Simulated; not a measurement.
# SnHgK2Se4, PBEsol: a self-consistent calculation at fixed positions

Program: an electronic-structure code (development build), plane waves with its own PAW datasets. The cell is a known structure type with other elements put in, at an estimated volume, with no exact symmetry. It was generated, and needn't be a real material.

## Input

Lengths are in Å, energies in eV and positions fractional. Keys for the starting density, mixing and convergence are left out.

```yaml
crystal:
  lattice:
    - [-4.10448961, 3.87953444, 3.53603594]
    - [3.94772977, -3.85896898, 3.33017415]
    - [4.22176607, 3.97624544, -3.51216153]
  atoms:
    - { symbol: Sn, position: [0.514522, 0.524811, 0.030771] }
    - { symbol: Hg, position: [0.028043, 0.0187, 0.017866] }
    - { symbol: K, position: [0.472127, 0.997505, 0.49875] }
    - { symbol: K, position: [0.010905, 0.475129, 0.493302] }
    - { symbol: Se, position: [0.539347, 0.559187, 0.649484] }
    - { symbol: Se, position: [0.439013, 0.068235, 0.005694] }
    - { symbol: Se, position: [0.933479, 0.917692, 0.327539] }
    - { symbol: Se, position: [0.109084, 0.448921, 0.99033] }
kpoints:
  mp_grid: { grid: [4, 4, 3], shift: [0.0, 0.5, 0.5] }
magnetization:
  spin_polarized: false
scf:
  occupations: { method: fermi_dirac }
  lower_state_search: "off"
hamiltonian:
  pseudopotentials: { kind: paw }
  xc: pbesol
basis:
  ecutwfc: 420
```

## Result

- Free energy: -44351.8165 eV per cell, -5543.9771 eV per atom (its zero depends on the PAW datasets)
- Energy extrapolated to zero smearing: -44351.8164 eV per cell
- Valence electrons: 116
- k-points at the start of the run: 24
- Spin: not polarised

Electrons near each atom are the smooth valence density's integral over a sphere (radii in Å: Sn 1.40, Hg 1.40, K 1.40, Se 1.40). The spheres may overlap, only waves up to 11 Å⁻¹ are summed, and the values aren't ionic charges.

| Atom | Electrons |
|---|---|
| Sn 1 | 12.35 |
| Hg 2 | 18.64 |
| K 3 | 7.84 |
| K 4 | 7.87 |
| Se 5 | 14.95 |
| Se 6 | 14.95 |
| Se 7 | 15.14 |
| Se 8 | 15.08 |

Long-wave Fourier components of the smooth valence density, as its integral over the cell times exp(-iG·r), in electrons:

| h k l | d, Å | Re | Im |
|---|---|---|---|
| 0 0 1 | 5.744 | 27.3 | -5.20 |
| 1 -1 0 | 5.577 | 25.2 | 2.23 |
| 1 0 -1 | 5.372 | 2.87 | 2.17 |
| 1 0 0 | 5.185 | 2.52 | -8.63 |
| 0 1 -1 | 5.149 | 5.05 | 6.29 |
| 0 1 0 | 5.138 | 4.26 | 0.54 |
| 1 -1 -1 | 4.080 | 11.4 | 4.83 |
| 1 -1 1 | 3.927 | 4.52 | -3.77 |
| 1 1 -1 | 3.430 | -12.0 | 1.35 |
| 1 0 -2 | 3.284 | 1.35 | -39.8 |
| 2 -1 -1 | 3.230 | 10.1 | 31.7 |
| 0 1 -2 | 3.191 | 2.61 | -29.8 |
| 0 1 1 | 3.184 | 7.50 | -30.7 |
| 1 0 1 | 3.156 | 6.30 | -32.3 |

This state isn't known to be the ground state.
